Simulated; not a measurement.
# Ca2Bi2C3O9, r2SCAN: a self-consistent calculation at fixed positions

Program: an electronic-structure code (development build), plane waves with its own PAW datasets. The cell is a known structure type with other elements put in, then strained and with its atoms displaced. It was generated, and needn't be a real material.

## Input

Lengths are in Å, energies in eV and positions fractional. Keys for the starting density, mixing and convergence are left out.

```yaml
crystal:
  lattice:
    - [-5.160269, 0.028748, 0.049476]
    - [-0.00349, -5.710417, 3.72636]
    - [-0.067599, 5.702255, 3.713692]
  atoms:
    - { symbol: Ca, position: [0.513985, 0.805843, 0.216861] }
    - { symbol: Ca, position: [0.4965, 0.206034, 0.75603] }
    - { symbol: Bi, position: [0.016631, 0.939799, 0.945449] }
    - { symbol: Bi, position: [0.499997, 0.606649, 0.605048] }
    - { symbol: C, position: [0.004425, 0.884368, 0.470171] }
    - { symbol: C, position: [0.989267, 0.492623, 0.885354] }
    - { symbol: O, position: [0.003965, 0.877884, 0.279946] }
    - { symbol: O, position: [0.994905, 0.264579, 0.874348] }
    - { symbol: O, position: [0.774556, 0.838132, 0.535049] }
    - { symbol: O, position: [0.22919, 0.564464, 0.853054] }
    - { symbol: O, position: [0.209781, 0.855408, 0.557769] }
    - { symbol: O, position: [0.761186, 0.540707, 0.864577] }
    - { symbol: C, position: [0.495519, 0.230896, 0.238932] }
    - { symbol: O, position: [0.497927, 0.045758, 0.047329] }
    - { symbol: O, position: [0.48547, 0.213182, 0.422548] }
    - { symbol: O, position: [0.50414, 0.42374, 0.229272] }
kpoints:
  mp_grid: { grid: [4, 3, 3], shift: [0.0, 0.0, 0.0] }
magnetization:
  spin_polarized: false
scf:
  occupations: { method: cold, width: 0.0313 }
  lower_state_search: "off"
hamiltonian:
  pseudopotentials: { kind: paw }
  xc: r2scan
basis:
  ecutwfc: 500
```

## Result

- Free energy: -34333.9634 eV per cell, -2145.8727 eV per atom (its zero depends on the PAW datasets)
- Energy extrapolated to zero smearing: -34333.9634 eV per cell
- Valence electrons: 116
- k-points at the start of the run: 19
- Spin: not polarised

Electrons near each atom are the smooth valence density's integral over a sphere (radii in Å: Ca 1.40, Bi 1.40, C 1.06, O 0.95). The spheres may overlap, only waves up to 11 Å⁻¹ are summed, and the values aren't ionic charges.

| Atom | Electrons |
|---|---|
| Ca 1 | 8.40 |
| Ca 2 | 8.37 |
| Bi 3 | 12.71 |
| Bi 4 | 12.80 |
| C 5 | 5.85 |
| C 6 | 5.18 |
| O 7 | 6.00 |
| O 8 | 5.70 |
| O 9 | 5.95 |
| O 10 | 5.88 |
| O 11 | 6.01 |
| O 12 | 6.04 |
| C 13 | 5.33 |
| O 14 | 5.82 |
| O 15 | 5.97 |
| O 16 | 5.88 |

Long-wave Fourier components of the smooth valence density, as its integral over the cell times exp(-iG·r), in electrons:

| h k l | d, Å | Re | Im |
|---|---|---|---|
| 0 1 0 | 6.239 | 7.62 | 12.4 |
| 0 0 1 | 6.225 | 3.93 | 10.9 |
| 0 1 -1 | 5.706 | 0.54 | 2.20 |
| 1 0 0 | 5.159 | -14.3 | -0.85 |
| 1 0 1 | 4.016 | 16.7 | 9.61 |
| 1 1 0 | 3.995 | 13.6 | 8.85 |
| 1 -1 0 | 3.957 | 14.0 | -13.1 |
| 1 0 -1 | 3.930 | 13.7 | -9.90 |
| 1 -1 1 | 3.849 | -12.5 | -0.53 |
| 1 1 -1 | 3.806 | -11.1 | -5.24 |
| 0 1 1 | 3.720 | 4.16 | -20.9 |
| 0 2 -1 | 3.390 | -1.02 | -7.02 |
| 0 1 -2 | 3.384 | 1.10 | 11.1 |
| 0 2 0 | 3.119 | 0.81 | 7.90 |

This state isn't known to be the ground state.
